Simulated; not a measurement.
# Sb4Na12, r2SCAN: a self-consistent calculation at fixed positions

Program: an electronic-structure code (development build), plane waves with its own PAW datasets. The cell is a slab in vacuum. It was generated, and needn't be a real material.

## Input

Lengths are in Å, energies in eV and positions fractional. Keys for the starting density, mixing and convergence are left out.

```yaml
crystal:
  lattice:
    - [13.408725, 0.0, 0.0]
    - [0.00434, 5.37167, 0.0]
    - [0.0, 0.0, 22.69529492]
  atoms:
    - { symbol: Sb, position: [0.205482, 0.512816, 0.37452697] }
    - { symbol: Sb, position: [0.957185, 0.019677, 0.52362119] }
    - { symbol: Sb, position: [0.548207, 0.012825, 0.47727236] }
    - { symbol: Sb, position: [0.303621, 0.51502, 0.61966752] }
    - { symbol: Na, position: [0.128101, 0.015404, 0.43099758] }
    - { symbol: Na, position: [0.880251, 0.511997, 0.57858723] }
    - { symbol: Na, position: [0.628808, 0.503875, 0.43167242] }
    - { symbol: Na, position: [0.37134, 0.010224, 0.57746816] }
    - { symbol: Na, position: [0.39324, 0.521246, 0.47442747] }
    - { symbol: Na, position: [0.141051, 0.005081, 0.62547303] }
    - { symbol: Na, position: [0.969516, 0.491603, 0.42933983] }
    - { symbol: Na, position: [0.717518, 0.035917, 0.57882466] }
    - { symbol: Na, position: [0.792804, 0.014255, 0.42274118] }
    - { symbol: Na, position: [0.556517, 0.512651, 0.57348294] }
    - { symbol: Na, position: [0.366471, 0.006383, 0.37923555] }
    - { symbol: Na, position: [0.128671, 0.508378, 0.527209] }
kpoints:
  mp_grid: { grid: [2, 4, 1], shift: [0.0, 0.5, 0.0] }
magnetization:
  spin_polarized: false
scf:
  occupations: { method: fermi_dirac, width: 0.1213 }
  lower_state_search: "off"
hamiltonian:
  pseudopotentials: { kind: paw }
  xc: r2scan
efield:
  axis: 3
  dipole_correction: true
  amplitude: 0.286
basis:
  ecutwfc: 500
```

## Result

- Free energy: -43863.8301 eV per cell, -2741.4894 eV per atom (its zero depends on the PAW datasets)
- Energy extrapolated to zero smearing: -43863.6253 eV per cell
- Valence electrons: 168
- k-points at the start of the run: 4
- Spin: not polarised

Electrons near each atom are the smooth valence density's integral over a sphere (radii in Å: Sb 1.40, Na 1.40). The spheres may overlap, only waves up to 11 Å⁻¹ are summed, and the values aren't ionic charges.

| Atom | Electrons |
|---|---|
| Sb 1 | 13.02 |
| Sb 2 | 13.11 |
| Sb 3 | 13.11 |
| Sb 4 | 13.05 |
| Na 5 | 8.27 |
| Na 6 | 8.22 |
| Na 7 | 8.25 |
| Na 8 | 8.28 |
| Na 9 | 8.22 |
| Na 10 | 8.15 |
| Na 11 | 8.20 |
| Na 12 | 8.20 |
| Na 13 | 8.19 |
| Na 14 | 8.19 |
| Na 15 | 8.17 |
| Na 16 | 8.23 |

Long-wave Fourier components of the smooth valence density, as its integral over the cell times exp(-iG·r), in electrons:

| h k l | d, Å | Re | Im |
|---|---|---|---|
| 0 0 1 | 22.695 | -145 | 0.93 |
| 1 0 0 | 13.409 | -0.49 | -23.7 |
| 1 0 1 | 11.544 | -0.15 | 12.8 |
| 1 0 -1 | 11.544 | 1.16 | 15.4 |
| 0 0 2 | 11.348 | 86.9 | -1.70 |
| 1 0 2 | 8.662 | 0.12 | 9.26 |
| 1 0 -2 | 8.662 | -1.07 | 6.10 |
| 0 0 3 | 7.565 | -21.6 | 1.70 |
| 2 0 0 | 6.704 | -1.78 | -0.94 |
| 1 0 3 | 6.589 | 0.43 | -25.9 |
| 1 0 -3 | 6.589 | 0.07 | -25.3 |
| 2 0 1 | 6.430 | -11.8 | 0.92 |
| 2 0 -1 | 6.430 | 1.26 | 1.48 |
| 2 0 2 | 5.772 | 32.9 | -0.95 |

This state isn't known to be the ground state.
